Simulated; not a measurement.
# Gd2O2Br2, HSE06: a self-consistent calculation at fixed positions

Program: an electronic-structure code (development build), plane waves with its own PAW datasets. The cell is a known structure type with other elements put in, at an estimated volume. It was generated, and needn't be a real material.

## Input

Lengths are in Å, energies in eV and positions fractional. Keys for the starting density, mixing and convergence are left out.

```yaml
crystal:
  lattice:
    - [4.07920561, 0.0, 0.0]
    - [0.0, 4.07920561, 0.0]
    - [0.0, 0.0, 7.2421895]
  atoms:
    - { symbol: Gd, position: [0.0, 0.5, 0.164], spin: 7.0 }
    - { symbol: Gd, position: [0.5, 0.0, 0.836], spin: -7.0 }
    - { symbol: O, position: [0.0, 0.0, 0.0] }
    - { symbol: O, position: [0.5, 0.5, 0.0] }
    - { symbol: Br, position: [0.0, 0.5, 0.635] }
    - { symbol: Br, position: [0.5, 0.0, 0.365] }
kpoints:
  mp_grid: { grid: [2, 2, 1], shift: [0, 0, 0] }
magnetization:
  spin_polarized: true
scf:
  occupations: { method: fermi_dirac }
hamiltonian:
  pseudopotentials: { kind: paw }
  xc: hse06
basis:
  ecutwfc: 420
```

## Result

The hybrid ran on the mesh above. Its free energy and density were then corrected to a 5×5×3 mesh, by adding the change that a PBE run showed between the two meshes.

- Free energy: -25386.9930 eV per cell, -4231.1655 eV per atom (its zero depends on the PAW datasets)
- Valence electrons: 62
- k-points at the start of the run: 3
- Spin: collinear
- Total spin moment of the cell: about 0.0 μB

Electrons near each atom are the smooth valence density's integral over a sphere (radii in Å: Gd 1.40, O 0.95, Br 1.40). The spheres may overlap, only waves up to 11 Å⁻¹ are summed, and the values aren't ionic charges. The spin moments are the program's own, from other spheres that don't overlap.

| Atom | Electrons | Spin moment, μB |
|---|---|---|
| Gd 1 | 15.57 | 6.90 |
| Gd 2 | 15.57 | -6.90 |
| O 3 | 5.73 | 0.00 |
| O 4 | 5.73 | 0.00 |
| Br 5 | 6.15 | 0.01 |
| Br 6 | 6.15 | -0.01 |

Long-wave Fourier components of the smooth valence density, as its integral over the cell times exp(-iG·r), in electrons:

| h k l | d, Å | Re | Im |
|---|---|---|---|
| 0 0 1 | 7.242 | 20.0 | 0.00 |
| 0 0 2 | 3.621 | -1.94 | 0.00 |
| 0 1 1 | 3.554 | 0.00 | 14.5 |
| 0 1 -1 | 3.554 | 0.00 | -14.5 |
| 1 0 1 | 3.554 | 0.00 | -14.5 |
| 1 0 -1 | 3.554 | 0.00 | 14.5 |
| 1 1 0 | 2.884 | -16.4 | 0.00 |
| 1 -1 0 | 2.884 | -16.4 | 0.00 |
| 0 1 2 | 2.708 | 0.00 | 21.4 |
| 0 1 -2 | 2.708 | 0.00 | -21.4 |
| 1 0 2 | 2.708 | 0.00 | -21.4 |
| 1 0 -2 | 2.708 | 0.00 | 21.4 |
| 1 1 1 | 2.680 | 1.83 | 0.00 |
| 1 1 -1 | 2.680 | 1.83 | 0.00 |

This state isn't known to be the ground state.
